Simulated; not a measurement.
# Nb2Zn2Se2, PBEsol: a self-consistent calculation at fixed positions

Program: an electronic-structure code (development build), plane waves with its own PAW datasets. The cell is a known structure type with other elements put in, at an estimated volume. It was generated, and needn't be a real material.

## Input

Lengths are in Å, energies in eV and positions fractional. Keys for the starting density, mixing and convergence are left out.

```yaml
crystal:
  lattice:
    - [0.0, 0.0, 4.70655737]
    - [3.37981775, 0.0, 0.0]
    - [1.68990838, 6.01865258, -2.35327869]
  atoms:
    - { symbol: Nb, position: [0.6188, 0.8812, 0.2376], spin: 1, spin_axis: [-0.60296, 0.33857, 0.72237] }
    - { symbol: Nb, position: [0.3812, 0.1188, 0.7624], spin: 1, spin_axis: [-0.86628, 0.49779, -0.04213] }
    - { symbol: Zn, position: [0.221, 0.5, 0.0] }
    - { symbol: Zn, position: [0.779, 0.5, 0.0] }
    - { symbol: Se, position: [0.211, 0.789, 0.422] }
    - { symbol: Se, position: [0.789, 0.211, 0.578] }
kpoints:
  mp_grid: { grid: [4, 6, 3], shift: [0.0, 0.0, 0.0] }
magnetization:
  noncollinear: true
  spin_orbit: false
scf:
  occupations: { method: gaussian, width: 0.0231 }
hamiltonian:
  pseudopotentials: { kind: paw }
  xc: pbesol
basis:
  ecutwfc: 420
```

## Result

- Free energy: -26400.8053 eV per cell, -4400.1342 eV per atom (its zero depends on the PAW datasets)
- Energy extrapolated to zero smearing: -26400.8046 eV per cell
- Valence electrons: 82
- k-points at the start of the run: 38
- Spin: spinor wavefunctions
- Total spin moment of the cell: about (-0.3, 0.2, 0.1) μB

Electrons near each atom are the smooth valence density's integral over a sphere (radii in Å: Nb 1.40, Zn 1.40, Se 1.40). The spheres may overlap, only waves up to 11 Å⁻¹ are summed, and the values aren't ionic charges. The spin moments are the program's own, under a smooth weight round each atom that overlaps its neighbours', so an atom can show some of a neighbour's spin and they needn't add up to the total.

| Atom | Electrons | Spin moment (x, y, z), μB |
|---|---|---|
| Nb 1 | 11.65 | -0.08, 0.04, 0.04 |
| Nb 2 | 11.65 | -0.08, 0.04, 0.04 |
| Zn 3 | 11.96 | -0.02, 0.01, 0.01 |
| Zn 4 | 11.96 | -0.02, 0.01, 0.01 |
| Se 5 | 15.30 | -0.01, 0.01, 0.00 |
| Se 6 | 15.30 | -0.01, 0.01, 0.00 |

Long-wave Fourier components of the smooth valence density, as its integral over the cell times exp(-iG·r), in electrons:

| h k l | d, Å | Re | Im |
|---|---|---|---|
| 0 0 1 | 6.019 | -1.93 | 0.00 |
| 1 0 0 | 4.383 | -3.81 | 0.00 |
| 1 0 -1 | 4.383 | -3.81 | 0.00 |
| 0 1 0 | 3.254 | -1.15 | 0.00 |
| 0 1 1 | 3.254 | -1.15 | 0.00 |
| 1 0 1 | 3.053 | -3.14 | 0.00 |
| 1 0 -2 | 3.053 | -3.14 | 0.00 |
| 0 0 2 | 3.009 | 15.7 | 0.00 |
| 1 1 0 | 2.745 | 5.34 | 0.00 |
| 1 -1 -1 | 2.745 | 5.34 | 0.00 |
| 0 1 2 | 2.585 | -35.4 | 0.00 |
| 0 1 -1 | 2.585 | -35.4 | 0.00 |
| 1 1 1 | 2.498 | -20.3 | 0.00 |
| 1 1 -1 | 2.498 | -20.3 | 0.00 |

This state isn't known to be the ground state.
